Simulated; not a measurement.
# C4N2H4, a composed functional: a self-consistent calculation at fixed positions

Program: an electronic-structure code (development build), plane waves with its own PAW datasets. The system is an isolated atom, molecule or cluster in a periodic box.

## Input

Lengths are in Å, energies in eV and positions fractional. Keys for the starting density, mixing and convergence are left out.

```yaml
crystal:
  lattice:
    - [15.670069, 0.0, 0.0]
    - [0.0, 14.997123, 0.0]
    - [0.0, 0.0, 13.756261]
  atoms:
    - { symbol: C, position: [0.572573617, 0.425370254, 0.45379408] }
    - { symbol: "N", position: [0.586018831, 0.507889367, 0.499047286] }
    - { symbol: C, position: [0.51539828, 0.546663735, 0.538205473] }
    - { symbol: C, position: [0.431549421, 0.506857318, 0.538407814] }
    - { symbol: C, position: [0.428017913, 0.425122893, 0.487591857] }
    - { symbol: "N", position: [0.500045454, 0.389243966, 0.446853789] }
    - { symbol: H, position: [0.627471985, 0.401746138, 0.424355113] }
    - { symbol: H, position: [0.518192839, 0.610756034, 0.575644887] }
    - { symbol: H, position: [0.380215613, 0.53834223, 0.561131794] }
    - { symbol: H, position: [0.372528015, 0.394630328, 0.483995834] }
kpoints:
  mp_grid: { grid: [1, 1, 1], shift: [0.0, 0.0, 0.0] }
magnetization:
  spin_polarized: false
scf:
  occupations: { method: fermi_dirac }
  lower_state_search: "off"
hamiltonian:
  pseudopotentials: { kind: paw }
  xc: { exchange: r2scan, correlation: pbe }
basis:
  ecutwfc: 500
```

## Result

- Free energy: -1839.0360 eV per cell, -183.9036 eV per atom (its zero depends on the PAW datasets)
- Energy extrapolated to zero smearing: -1839.0360 eV per cell
- Valence electrons: 30
- k-points at the start of the run: 1
- Spin: not polarised

Electrons near each atom are the smooth valence density's integral over a sphere (radii in Å: C 1.06, N 1.02, H 0.66). The spheres may overlap, only waves up to 11 Å⁻¹ are summed, and the values aren't ionic charges.

| Atom | Electrons |
|---|---|
| C 1 | 5.13 |
| N 2 | 5.36 |
| C 3 | 4.68 |
| C 4 | 4.73 |
| C 5 | 4.83 |
| N 6 | 5.60 |
| H 7 | 0.99 |
| H 8 | 0.89 |
| H 9 | 1.02 |
| H 10 | 1.03 |

Long-wave Fourier components of the smooth valence density, as its integral over the cell times exp(-iG·r), in electrons:

| h k l | d, Å | Re | Im |
|---|---|---|---|
| 1 0 0 | 15.670 | -26.7 | 0.87 |
| 0 1 0 | 14.997 | -26.6 | -5.50 |
| 0 0 1 | 13.756 | -28.3 | -1.00 |
| 1 1 0 | 10.835 | 23.4 | 4.02 |
| 1 -1 0 | 10.835 | 23.8 | -5.73 |
| 1 0 1 | 10.338 | 26.3 | 0.08 |
| 1 0 -1 | 10.338 | 24.2 | -1.68 |
| 0 1 1 | 10.137 | 22.5 | 5.63 |
| 0 1 -1 | 10.137 | 27.7 | 4.68 |
| 1 1 1 | 8.512 | -20.6 | -4.42 |
| 1 1 -1 | 8.512 | -23.5 | -3.10 |
| 1 -1 1 | 8.512 | -25.9 | 5.22 |
| 1 -1 -1 | 8.512 | -19.2 | 5.51 |
| 2 0 0 | 7.835 | 18.4 | -1.47 |

This state isn't known to be the ground state.
